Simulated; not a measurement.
# Nb2Cu4Se8K2, r2SCAN: a self-consistent calculation at fixed positions

Program: an electronic-structure code (development build), plane waves with its own PAW datasets. The cell is disordered. It was generated, and needn't be a real material.

## Input

Lengths are in Å, energies in eV and positions fractional. Keys for the starting density, mixing and convergence are left out.

```yaml
crystal:
  lattice:
    - [6.580149, 0.111267, -1.103535]
    - [0.753515, 7.580693, -0.999988]
    - [0.625796, 0.330511, 8.041348]
  atoms:
    - { symbol: Nb, position: [0.219185, 0.889079, 0.535282] }
    - { symbol: Nb, position: [0.860262, 0.18953, 0.690249] }
    - { symbol: Cu, position: [0.767818, 0.312329, 0.062838] }
    - { symbol: Cu, position: [0.585055, 0.918351, 0.353035] }
    - { symbol: Se, position: [0.256889, 0.109727, 0.198401] }
    - { symbol: Se, position: [0.859896, 0.55475, 0.575927] }
    - { symbol: K, position: [0.496059, 0.013136, 0.888854] }
    - { symbol: K, position: [0.015208, 0.79459, 0.880298] }
    - { symbol: Se, position: [0.430588, 0.208868, 0.547111] }
    - { symbol: Se, position: [0.497512, 0.572733, 0.419479] }
    - { symbol: Cu, position: [0.860141, 0.628075, 0.235606] }
    - { symbol: Cu, position: [0.620952, 0.578039, 0.840791] }
    - { symbol: Se, position: [0.933732, 0.972068, 0.247704] }
    - { symbol: Se, position: [0.363692, 0.413863, 0.127634] }
    - { symbol: Se, position: [0.279094, 0.75717, 0.198269] }
    - { symbol: Se, position: [0.996826, 0.292664, 0.379] }
kpoints:
  mp_grid: { grid: [3, 3, 3], shift: [0.5, 0.0, 0.0] }
magnetization:
  spin_polarized: false
scf:
  occupations: { method: gaussian, width: 0.1124 }
  lower_state_search: "off"
hamiltonian:
  pseudopotentials: { kind: paw }
  xc: r2scan
basis:
  ecutwfc: 500
```

## Result

- Free energy: -82551.2964 eV per cell, -5159.4560 eV per atom (its zero depends on the PAW datasets)
- Energy extrapolated to zero smearing: -82551.2541 eV per cell
- Valence electrons: 248
- k-points at the start of the run: 14
- Spin: not polarised

Electrons near each atom are the smooth valence density's integral over a sphere (radii in Å: Nb 1.40, Cu 1.40, Se 1.40, K 1.40). The spheres may overlap, only waves up to 11 Å⁻¹ are summed, and the values aren't ionic charges.

| Atom | Electrons |
|---|---|
| Nb 1 | 10.91 |
| Nb 2 | 10.84 |
| Cu 3 | 18.09 |
| Cu 4 | 18.21 |
| Se 5 | 15.06 |
| Se 6 | 14.95 |
| K 7 | 7.88 |
| K 8 | 7.89 |
| Se 9 | 14.87 |
| Se 10 | 14.88 |
| Cu 11 | 18.06 |
| Cu 12 | 18.01 |
| Se 13 | 15.05 |
| Se 14 | 14.89 |
| Se 15 | 15.07 |
| Se 16 | 14.96 |

Long-wave Fourier components of the smooth valence density, as its integral over the cell times exp(-iG·r), in electrons:

| h k l | d, Å | Re | Im |
|---|---|---|---|
| 0 0 1 | 8.021 | -17.7 | -60.8 |
| 0 1 0 | 7.594 | -10.0 | 0.44 |
| 1 0 0 | 6.592 | -9.26 | 20.7 |
| 0 1 -1 | 5.721 | -16.4 | 8.59 |
| 0 1 1 | 5.330 | -2.60 | -14.5 |
| 1 1 0 | 5.329 | 5.67 | -35.9 |
| 1 0 -1 | 5.299 | 18.4 | 13.8 |
| 1 0 1 | 4.910 | -18.4 | -4.80 |
| 1 -1 0 | 4.689 | 5.49 | -27.2 |
| 1 1 -1 | 4.688 | 22.5 | 2.63 |
| 1 1 1 | 4.225 | 26.3 | 18.4 |
| 1 -1 -1 | 4.069 | -12.4 | -3.19 |
| 1 -1 1 | 4.028 | 16.7 | -12.7 |
| 0 0 2 | 4.011 | -20.5 | -3.95 |

This state isn't known to be the ground state.
